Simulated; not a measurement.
# H2Si2Ga2Eu2, r2SCAN: a self-consistent calculation at fixed positions

Program: an electronic-structure code (development build), plane waves with its own PAW datasets. The cell is a known structure type with other elements put in, at an estimated volume. It was generated, and needn't be a real material.

## Input

Lengths are in Å, energies in eV and positions fractional. Keys for the starting density, mixing and convergence are left out.

```yaml
crystal:
  lattice:
    - [2.10324602, 3.64293117, 0.0]
    - [6.30973607, -3.64293117, 0.0]
    - [0.0, 0.0, 4.89713621]
  atoms:
    - { symbol: H, position: [0.0, 0.6667, 0.925] }
    - { symbol: H, position: [0.5, 0.1667, 0.925] }
    - { symbol: Si, position: [0.0, 0.3333, 0.4337] }
    - { symbol: Si, position: [0.5, 0.8333, 0.4337] }
    - { symbol: Ga, position: [0.0, 0.6667, 0.5568] }
    - { symbol: Ga, position: [0.5, 0.1667, 0.5568] }
    - { symbol: Eu, position: [0.0, 0.0, 0.0], spin: 7.0 }
    - { symbol: Eu, position: [0.5, 0.5, 0.0], spin: -7.0 }
kpoints:
  mp_grid: { grid: [4, 3, 4], shift: [0.0, 0.5, 0.5] }
magnetization:
  spin_polarized: true
scf:
  occupations: { method: fermi_dirac, width: 0.0115 }
hamiltonian:
  pseudopotentials: { kind: paw }
  xc: r2scan
total_charge: 2
basis:
  ecutwfc: 500
```

## Result

- Free energy: -26472.8598 eV per cell, -3309.1075 eV per atom (its zero depends on the PAW datasets)
- Energy extrapolated to zero smearing: -26472.8577 eV per cell
- Valence electrons: 68
- k-points at the start of the run: 18
- Spin: collinear
- Total spin moment of the cell: about 0.0 μB

Electrons near each atom are the smooth valence density's integral over a sphere (radii in Å: H 0.66, Si 1.40, Ga 1.40, Eu 1.40). The spheres may overlap, only waves up to 11 Å⁻¹ are summed, and the values aren't ionic charges. The spin moments are the program's own, from other spheres that don't overlap.

| Atom | Electrons | Spin moment, μB |
|---|---|---|
| H 1 | 0.65 | 0.01 |
| H 2 | 0.65 | -0.01 |
| Si 3 | 3.13 | 0.02 |
| Si 4 | 3.13 | -0.02 |
| Ga 5 | 12.05 | 0.00 |
| Ga 6 | 12.05 | 0.00 |
| Eu 7 | 14.54 | 6.44 |
| Eu 8 | 14.54 | -6.44 |

Long-wave Fourier components of the smooth valence density, as its integral over the cell times exp(-iG·r), in electrons:

| h k l | d, Å | Re | Im |
|---|---|---|---|
| 0 0 1 | 4.897 | 2.56 | 6.47 |
| 1 1 0 | 3.643 | 9.84 | 15.7 |
| 1 -1 0 | 3.643 | 9.84 | -15.7 |
| 0 2 0 | 3.643 | 9.87 | -15.7 |
| 1 1 1 | 2.923 | 20.8 | -15.0 |
| 1 1 -1 | 2.923 | 34.1 | -8.94 |
| 1 -1 1 | 2.923 | 34.1 | 8.94 |
| 1 -1 -1 | 2.923 | 20.8 | 15.0 |
| 0 2 1 | 2.923 | 34.1 | 8.93 |
| 0 2 -1 | 2.923 | 20.8 | 15.0 |
| 0 0 2 | 2.449 | 29.2 | -8.90 |
| 2 0 0 | 2.103 | 28.4 | 0.00 |
| 1 3 0 | 2.103 | 28.4 | -0.01 |
| 1 -3 0 | 2.103 | 28.4 | 0.01 |

This state isn't known to be the ground state.
